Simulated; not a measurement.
# F2Ba2O2Pd, PBE +U with spin-orbit coupling: a self-consistent calculation at fixed positions

Program: an electronic-structure code (development build), plane waves with its own PAW datasets. The cell is strained, with displaced atoms. It was generated, and needn't be a real material.

## Input

Lengths are in Å, energies in eV and positions fractional. Keys for the starting density, mixing and convergence are left out.

```yaml
crystal:
  lattice:
    - [0.008186, 4.191658, 0.030668]
    - [4.268988, 0.008186, 0.064035]
    - [2.029955, 2.047895, -7.137698]
  atoms:
    - { symbol: F, position: [0.755596, 0.245791, 0.49884] }
    - { symbol: F, position: [0.268744, 0.749858, 0.492367] }
    - { symbol: Ba, position: [0.333395, 0.369751, 0.268328] }
    - { symbol: Ba, position: [0.668026, 0.614885, 0.695978] }
    - { symbol: O, position: [0.508719, 0.988076, 0.017672] }
    - { symbol: O, position: [0.031448, 0.532648, 0.013347] }
    - { symbol: Pd, position: [0.998734, 0.004021, 0.008924], spin: 1, spin_axis: [0.26369, 0.26602, -0.9272] }
kpoints:
  mp_grid: { grid: [5, 5, 3], shift: [0.0, 0.0, 0.5] }
magnetization:
  noncollinear: true
  spin_orbit: true
scf:
  occupations: { method: fermi_dirac, width: 0.0539 }
hamiltonian:
  pseudopotentials: { kind: paw_fr }
  xc: pbe
  hubbard:
    sites: [{ species: Pd, l: d, u_eff: 1.42 }]
    projectors: all-electron-ortho-atomic
basis:
  ecutwfc: 420
```

## Result

- Free energy: -21641.3338 eV per cell, -3091.6191 eV per atom (its zero depends on the PAW datasets)
- Energy extrapolated to zero smearing: -21641.3247 eV per cell
- Valence electrons: 64
- k-points at the start of the run: 75
- Spin: spinor wavefunctions, with every site's spin moment under 0.01 μB

Electrons near each atom are the smooth valence density's integral over a sphere (radii in Å: F 0.96, Ba 1.40, O 0.95, Pd 1.40). The spheres may overlap, only waves up to 11 Å⁻¹ are summed, and the values aren't ionic charges.

| Atom | Electrons |
|---|---|
| F 1 | 6.72 |
| F 2 | 6.72 |
| Ba 3 | 7.42 |
| Ba 4 | 7.38 |
| O 5 | 5.58 |
| O 6 | 5.58 |
| Pd 7 | 17.30 |

Eigenvalues of the Hubbard occupation matrices (spin and orbital together):

- Pd 7 4d: 0.52 0.52 0.95 0.95 0.98 0.98 0.99 0.99 0.99 0.99

Long-wave Fourier components of the smooth valence density, as the integral over the cell of the density times exp(-iG·r), in electrons:

| h k l | d, Å | Re | Im |
|---|---|---|---|
| 0 0 1 | 7.182 | 10.9 | -2.88 |
| 0 1 0 | 4.125 | 6.44 | 0.71 |
| 0 1 1 | 4.058 | 8.66 | -0.68 |
| 1 0 0 | 4.039 | 7.93 | -0.60 |
| 1 0 1 | 4.008 | 6.20 | -2.05 |
| 0 0 2 | 3.591 | 26.6 | -4.52 |
| 0 1 -1 | 3.235 | 18.4 | 1.39 |
| 1 0 -1 | 3.177 | 20.0 | -0.96 |
| 0 1 2 | 3.139 | 18.7 | 1.26 |
| 1 0 2 | 3.131 | 17.8 | -0.28 |
| 1 1 1 | 2.996 | -1.14 | 3.14 |
| 1 -1 0 | 2.985 | -1.82 | 1.60 |
| 1 1 0 | 2.796 | 11.9 | 0.68 |
| 1 -1 1 | 2.767 | 13.4 | 0.47 |

This state isn't known to be the ground state.
